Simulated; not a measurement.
# Co2I4, PBEsol: a self-consistent calculation at fixed positions

Program: an electronic-structure code (development build), plane waves with its own PAW datasets. The cell is strained, with displaced atoms. It was generated, and needn't be a real material.

## Input

Lengths are in Å, energies in eV and positions fractional. Keys for the starting density, mixing and convergence are left out.

```yaml
crystal:
  lattice:
    - [5.926266, 3.655766, 0.069568]
    - [-1.923897, 3.566523, -0.108036]
    - [0.149124, -0.123393, 6.355666]
  atoms:
    - { symbol: Co, position: [0.008748, 0.998847, 0.988271] }
    - { symbol: Co, position: [0.515463, 0.510867, 0.001189] }
    - { symbol: I, position: [0.165122, 0.509986, 0.235448] }
    - { symbol: I, position: [0.678857, 0.00931, 0.24507] }
    - { symbol: I, position: [0.335002, 0.020877, 0.780904] }
    - { symbol: I, position: [0.846004, 0.505747, 0.755682] }
kpoints:
  mp_grid: { grid: [3, 5, 3], shift: [0.0, 0.0, 0.0] }
magnetization:
  spin_polarized: false
scf:
  occupations: { method: gaussian, width: 0.0412 }
hamiltonian:
  pseudopotentials: { kind: paw }
  xc: pbesol
basis:
  ecutwfc: 420
```

## Result

- Free energy: -39914.0588 eV per cell, -6652.3431 eV per atom (its zero depends on the PAW datasets)
- Energy extrapolated to zero smearing: -39914.0542 eV per cell
- Valence electrons: 102
- k-points at the start of the run: 23
- Spin: not polarised

Electrons near each atom are the smooth valence density's integral over a sphere (radii in Å: Co 1.39, I 1.40). The spheres may overlap, only waves up to 11 Å⁻¹ are summed, and the values aren't ionic charges.

| Atom | Electrons |
|---|---|
| Co 1 | 16.32 |
| Co 2 | 16.24 |
| I 3 | 15.02 |
| I 4 | 15.02 |
| I 5 | 15.05 |
| I 6 | 15.03 |

Long-wave Fourier components of the smooth valence density, as the integral over the cell of the density times exp(-iG·r), in electrons:

| h k l | d, Å | Re | Im |
|---|---|---|---|
| 1 0 0 | 6.950 | 2.09 | 0.72 |
| 0 0 1 | 6.347 | 36.6 | 0.80 |
| 1 0 1 | 4.742 | 0.35 | -0.77 |
| 1 0 -1 | 4.634 | -1.52 | -2.97 |
| 0 1 0 | 4.041 | -0.07 | -0.04 |
| 1 1 0 | 3.586 | 3.41 | -0.26 |
| 0 1 -1 | 3.499 | 0.00 | 0.04 |
| 2 0 0 | 3.475 | 4.55 | -2.32 |
| 1 -1 0 | 3.407 | 4.63 | -1.90 |
| 0 1 1 | 3.325 | 2.09 | 1.52 |
| 1 1 -1 | 3.174 | -12.3 | -0.43 |
| 0 0 2 | 3.174 | -15.4 | 3.90 |
| 2 0 1 | 3.078 | -12.0 | 0.86 |
| 1 -1 1 | 3.078 | 59.2 | -0.14 |

This state isn't known to be the ground state. Spin polarisation was switched off, and a magnetic state may lie much lower.
